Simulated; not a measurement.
# Au4I4S4, a composed functional: a self-consistent calculation at fixed positions

Program: an electronic-structure code (development build), plane waves with its own PAW datasets. The cell is a known structure type with other elements put in, at an estimated volume. It was generated, and needn't be a real material.

## Input

Lengths are in Å, energies in eV and positions fractional. Keys for the starting density, mixing and convergence are left out.

```yaml
crystal:
  lattice:
    - [8.043341, 0.0, 0.0]
    - [0.0, 9.650108, 0.0]
    - [0.0, 0.0, 3.936103]
  atoms:
    - { symbol: Au, position: [0.13, 0.127, 0.25] }
    - { symbol: Au, position: [0.87, 0.873, 0.75] }
    - { symbol: Au, position: [0.63, 0.373, 0.25] }
    - { symbol: Au, position: [0.37, 0.627, 0.75] }
    - { symbol: I, position: [0.48, 0.82, 0.25] }
    - { symbol: I, position: [0.52, 0.18, 0.75] }
    - { symbol: I, position: [0.98, 0.68, 0.25] }
    - { symbol: I, position: [0.02, 0.32, 0.75] }
    - { symbol: S, position: [0.825, 0.04, 0.25] }
    - { symbol: S, position: [0.175, 0.96, 0.75] }
    - { symbol: S, position: [0.325, 0.46, 0.25] }
    - { symbol: S, position: [0.675, 0.54, 0.75] }
kpoints:
  mp_grid: { grid: [3, 2, 5], shift: [0.5, 0.0, 0.0] }
magnetization:
  spin_polarized: false
scf:
  occupations: { method: fermi_dirac }
  lower_state_search: "off"
hamiltonian:
  pseudopotentials: { kind: paw }
  xc: { exchange: slater, correlation: lda }
basis:
  ecutwfc: 420
```

## Result

- Free energy: -84357.1414 eV per cell, -7029.7618 eV per atom (its zero depends on the PAW datasets)
- Energy extrapolated to zero smearing: -84356.9294 eV per cell
- Valence electrons: 168
- k-points at the start of the run: 12
- Spin: not polarised

Electrons near each atom are the smooth valence density's integral over a sphere (radii in Å: Au 1.40, I 1.40, S 1.32). The spheres may overlap, only waves up to 11 Å⁻¹ are summed, and the values aren't ionic charges.

| Atom | Electrons |
|---|---|
| Au 1 | 17.74 |
| Au 2 | 17.74 |
| Au 3 | 17.74 |
| Au 4 | 17.74 |
| I 5 | 14.99 |
| I 6 | 14.99 |
| I 7 | 14.99 |
| I 8 | 14.99 |
| S 9 | 5.07 |
| S 10 | 5.07 |
| S 11 | 5.07 |
| S 12 | 5.07 |

Long-wave Fourier components of the smooth valence density, as its integral over the cell times exp(-iG·r), in electrons:

| h k l | d, Å | Re | Im |
|---|---|---|---|
| 1 1 0 | 6.179 | 15.7 | 0.00 |
| 1 -1 0 | 6.179 | 15.7 | 0.00 |
| 0 2 0 | 4.825 | -21.0 | 0.00 |
| 1 2 0 | 4.138 | -30.7 | 0.00 |
| 1 -2 0 | 4.138 | 30.7 | 0.00 |
| 2 0 0 | 4.022 | 35.5 | 0.00 |
| 2 1 0 | 3.712 | -46.8 | 0.00 |
| 2 -1 0 | 3.712 | 46.8 | 0.00 |
| 0 1 1 | 3.645 | 0.34 | 0.00 |
| 0 1 -1 | 3.645 | -0.34 | 0.00 |
| 1 1 1 | 3.320 | -17.8 | 0.00 |
| 1 1 -1 | 3.320 | 17.8 | 0.00 |
| 1 -1 1 | 3.320 | -17.8 | 0.00 |
| 1 -1 -1 | 3.320 | 17.8 | 0.00 |

This state isn't known to be the ground state.
